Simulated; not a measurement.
# TmH2, PBE: a self-consistent calculation at fixed positions

Program: an electronic-structure code (development build), plane waves with its own PAW datasets. The cell is a known structure type with other elements put in, then strained and with its atoms displaced. It was generated, and needn't be a real material.

## Input

Lengths are in Å, energies in eV and positions fractional. Keys for the starting density, mixing and convergence are left out.

```yaml
crystal:
  lattice:
    - [0.014323, 3.528401, -0.029262]
    - [3.522862, 0.014323, 0.00441]
    - [1.764907, 1.795817, -2.915825]
  atoms:
    - { symbol: Tm, position: [0.010658, 0.044423, 0.994008] }
    - { symbol: H, position: [0.391766, 0.406006, 0.17814] }
    - { symbol: H, position: [0.597267, 0.62392, 0.769384] }
kpoints:
  mp_grid: { grid: [6, 6, 6], shift: [0.0, 0.0, 0.5] }
magnetization:
  spin_polarized: false
scf:
  occupations: { method: fermi_dirac }
  lower_state_search: "off"
hamiltonian:
  pseudopotentials: { kind: paw }
  xc: pbe
basis:
  ecutwfc: 420
```

## Result

- Free energy: -12943.3855 eV per cell, -4314.4618 eV per atom (its zero depends on the PAW datasets)
- Energy extrapolated to zero smearing: -12943.2284 eV per cell
- Valence electrons: 25
- k-points at the start of the run: 108
- Spin: not polarised

Electrons near each atom are the smooth valence density's integral over a sphere (radii in Å: Tm 1.40, H 0.66). The spheres may overlap, only waves up to 11 Å⁻¹ are summed, and the values aren't ionic charges.

| Atom | Electrons |
|---|---|
| Tm 1 | 20.88 |
| H 2 | 0.64 |
| H 3 | 0.64 |

Long-wave Fourier components of the smooth valence density, as its integral over the cell times exp(-iG·r), in electrons:

| h k l | d, Å | Re | Im |
|---|---|---|---|
| 1 0 1 | 3.038 | 14.9 | -0.70 |
| 0 1 0 | 3.015 | 14.2 | -4.30 |
| 0 1 1 | 3.008 | 14.3 | -3.89 |
| 1 0 0 | 2.993 | 14.7 | -1.11 |
| 0 0 1 | 2.903 | 15.6 | 0.62 |
| 1 1 1 | 2.503 | 14.6 | -4.13 |
| 1 -1 0 | 2.483 | 14.9 | 3.10 |
| 1 1 2 | 1.905 | 11.0 | -2.92 |
| 1 -1 1 | 1.900 | 10.9 | 2.80 |
| 1 1 0 | 1.886 | 10.5 | -3.76 |
| 1 -1 -1 | 1.874 | 11.0 | 1.89 |
| 2 0 1 | 1.764 | 10.8 | -0.82 |
| 0 2 1 | 1.761 | 9.50 | -5.07 |
| 1 0 2 | 1.709 | 10.0 | 0.17 |

This state isn't known to be the ground state.
